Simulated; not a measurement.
# Ho2In2Ag4Al2Li4Pt2, PBE: a self-consistent calculation at fixed positions

Program: an electronic-structure code (development build), plane waves with its own PAW datasets. The cell is a stack of two films. It was generated, and needn't be a real material.

## Input

Lengths are in Å, energies in eV and positions fractional. Keys for the starting density, mixing and convergence are left out.

```yaml
crystal:
  lattice:
    - [4.604834, 0.008036, -0.013423]
    - [0.008036, 4.619268, -0.00723]
    - [-0.040239, -0.021675, 13.832326]
  atoms:
    - { symbol: Ho, position: [0.596306, 0.417469, 0.213516] }
    - { symbol: Ho, position: [0.082775, 0.876059, 0.514918] }
    - { symbol: In, position: [0.095556, 0.870789, 0.222888] }
    - { symbol: In, position: [0.559472, 0.411068, 0.502702] }
    - { symbol: Ag, position: [0.533322, 0.908591, 0.073619] }
    - { symbol: Ag, position: [0.025742, 0.399284, 0.366848] }
    - { symbol: Ag, position: [0.050068, 0.390655, 0.075549] }
    - { symbol: Ag, position: [0.550823, 0.882626, 0.357381] }
    - { symbol: Al, position: [0.054658, 0.709581, 0.758158] }
    - { symbol: Al, position: [0.580805, 0.245674, 0.946688] }
    - { symbol: Li, position: [0.602861, 0.20212, 0.746654] }
    - { symbol: Li, position: [0.102181, 0.736507, 0.95548] }
    - { symbol: Li, position: [0.584273, 0.705109, 0.65753] }
    - { symbol: Li, position: [0.097796, 0.248948, 0.866477] }
    - { symbol: Pt, position: [0.119566, 0.240836, 0.662566] }
    - { symbol: Pt, position: [0.617683, 0.727949, 0.853923] }
kpoints:
  mp_grid: { grid: [4, 4, 2], shift: [0.0, 0.5, 0.0] }
magnetization:
  spin_polarized: false
scf:
  occupations: { method: fermi_dirac }
  lower_state_search: "off"
hamiltonian:
  pseudopotentials: { kind: paw }
  xc: pbe
basis:
  ecutwfc: 420
```

## Result

- Free energy: -91137.1540 eV per cell, -5696.0721 eV per atom (its zero depends on the PAW datasets)
- Energy extrapolated to zero smearing: -91136.3882 eV per cell
- Valence electrons: 198
- k-points at the start of the run: 16
- Spin: not polarised

Electrons near each atom are the smooth valence density's integral over a sphere (radii in Å: Ho 1.40, In 1.40, Ag 1.40, Al 1.40, Li 1.40, Pt 1.40). The spheres may overlap, only waves up to 11 Å⁻¹ are summed, and the values aren't ionic charges.

| Atom | Electrons |
|---|---|
| Ho 1 | 19.02 |
| Ho 2 | 19.02 |
| In 3 | 11.52 |
| In 4 | 11.51 |
| Ag 5 | 18.15 |
| Ag 6 | 18.10 |
| Ag 7 | 18.10 |
| Ag 8 | 18.11 |
| Al 9 | 2.21 |
| Al 10 | 2.19 |
| Li 11 | 2.99 |
| Li 12 | 3.03 |
| Li 13 | 2.90 |
| Li 14 | 2.89 |
| Pt 15 | 16.99 |
| Pt 16 | 17.02 |

Long-wave Fourier components of the smooth valence density, as its integral over the cell times exp(-iG·r), in electrons:

| h k l | d, Å | Re | Im |
|---|---|---|---|
| 0 0 1 | 13.832 | -9.72 | -34.4 |
| 0 0 2 | 6.916 | 3.40 | -5.58 |
| 0 1 0 | 4.619 | -5.94 | 5.14 |
| 0 0 3 | 4.611 | -6.18 | -12.8 |
| 1 0 0 | 4.605 | -0.22 | -0.02 |
| 0 1 -1 | 4.386 | -4.92 | -1.80 |
| 0 1 1 | 4.377 | -4.74 | 12.7 |
| 1 0 -1 | 4.377 | -22.7 | 5.17 |
| 1 0 1 | 4.361 | -11.5 | 18.2 |
| 0 1 -2 | 3.847 | 31.5 | 10.5 |
| 1 0 -2 | 3.843 | 27.0 | 2.91 |
| 0 1 2 | 3.836 | -13.5 | 7.11 |
| 1 0 2 | 3.823 | -5.80 | -21.3 |
| 0 0 4 | 3.458 | -13.6 | -16.7 |

This state isn't known to be the ground state.
